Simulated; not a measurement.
# Zr2Ir4, r2SCAN: a self-consistent calculation at fixed positions

Program: an electronic-structure code (development build), plane waves with its own PAW datasets. The cell matches entry 1522490 of the Crystallography Open Database, at 1.047 times its volume per atom.

## Input

Lengths are in Å, energies in eV and positions fractional. Keys for the starting density, mixing and convergence are left out.

```yaml
crystal:
  lattice:
    - [0.0, 3.73634001, 3.73634001]
    - [3.73634001, 0.0, 3.73634001]
    - [3.73634001, 3.73634001, 0.0]
  atoms:
    - { symbol: Zr, position: [0.0, 0.0, 0.0] }
    - { symbol: Zr, position: [0.25, 0.25, 0.25] }
    - { symbol: Ir, position: [0.625, 0.625, 0.625] }
    - { symbol: Ir, position: [0.125, 0.625, 0.625] }
    - { symbol: Ir, position: [0.625, 0.625, 0.125] }
    - { symbol: Ir, position: [0.625, 0.125, 0.625] }
kpoints:
  mp_grid: { grid: [4, 4, 4], shift: [0.0, 0.0, 0.0] }
magnetization:
  spin_polarized: false
scf:
  occupations: { method: fermi_dirac, width: 0.0709 }
  lower_state_search: "off"
hamiltonian:
  pseudopotentials: { kind: paw }
  xc: r2scan
basis:
  ecutwfc: 500
```

## Result

- Free energy: -56189.3383 eV per cell, -9364.8897 eV per atom (its zero depends on the PAW datasets)
- Energy extrapolated to zero smearing: -56189.2898 eV per cell
- Valence electrons: 92
- k-points at the start of the run: 8
- Spin: not polarised

Electrons near each atom are the smooth valence density's integral over a sphere (radii in Å: Zr 1.40, Ir 1.40). The spheres may overlap, only waves up to 11 Å⁻¹ are summed, and the values aren't ionic charges.

| Atom | Electrons |
|---|---|
| Zr 1 | 9.86 |
| Zr 2 | 9.86 |
| Ir 3 | 16.19 |
| Ir 4 | 16.19 |
| Ir 5 | 16.19 |
| Ir 6 | 16.19 |

Long-wave Fourier components of the smooth valence density, as its integral over the cell times exp(-iG·r), in electrons:

| h k l | d, Å | Re | Im |
|---|---|---|---|
| 0 0 1 | 4.314 | -10.2 | 10.2 |
| 0 1 0 | 4.314 | -10.2 | 10.2 |
| 1 0 0 | 4.314 | -10.2 | 10.2 |
| 1 1 1 | 4.314 | -10.2 | -10.2 |
| 1 2 1 | 2.642 | 9.78 | 0.00 |
| 2 1 1 | 2.642 | 9.78 | 0.00 |
| 0 1 -1 | 2.642 | 9.78 | 0.00 |
| 1 0 -1 | 2.642 | 9.78 | 0.00 |
| 1 1 2 | 2.642 | 9.78 | 0.00 |
| 1 -1 0 | 2.642 | 9.78 | 0.00 |
| 0 1 2 | 2.253 | 13.8 | 13.8 |
| 0 2 1 | 2.253 | 13.8 | 13.8 |
| 1 0 2 | 2.253 | 13.8 | 13.8 |
| 1 2 2 | 2.253 | 13.8 | -13.8 |

This state isn't known to be the ground state.
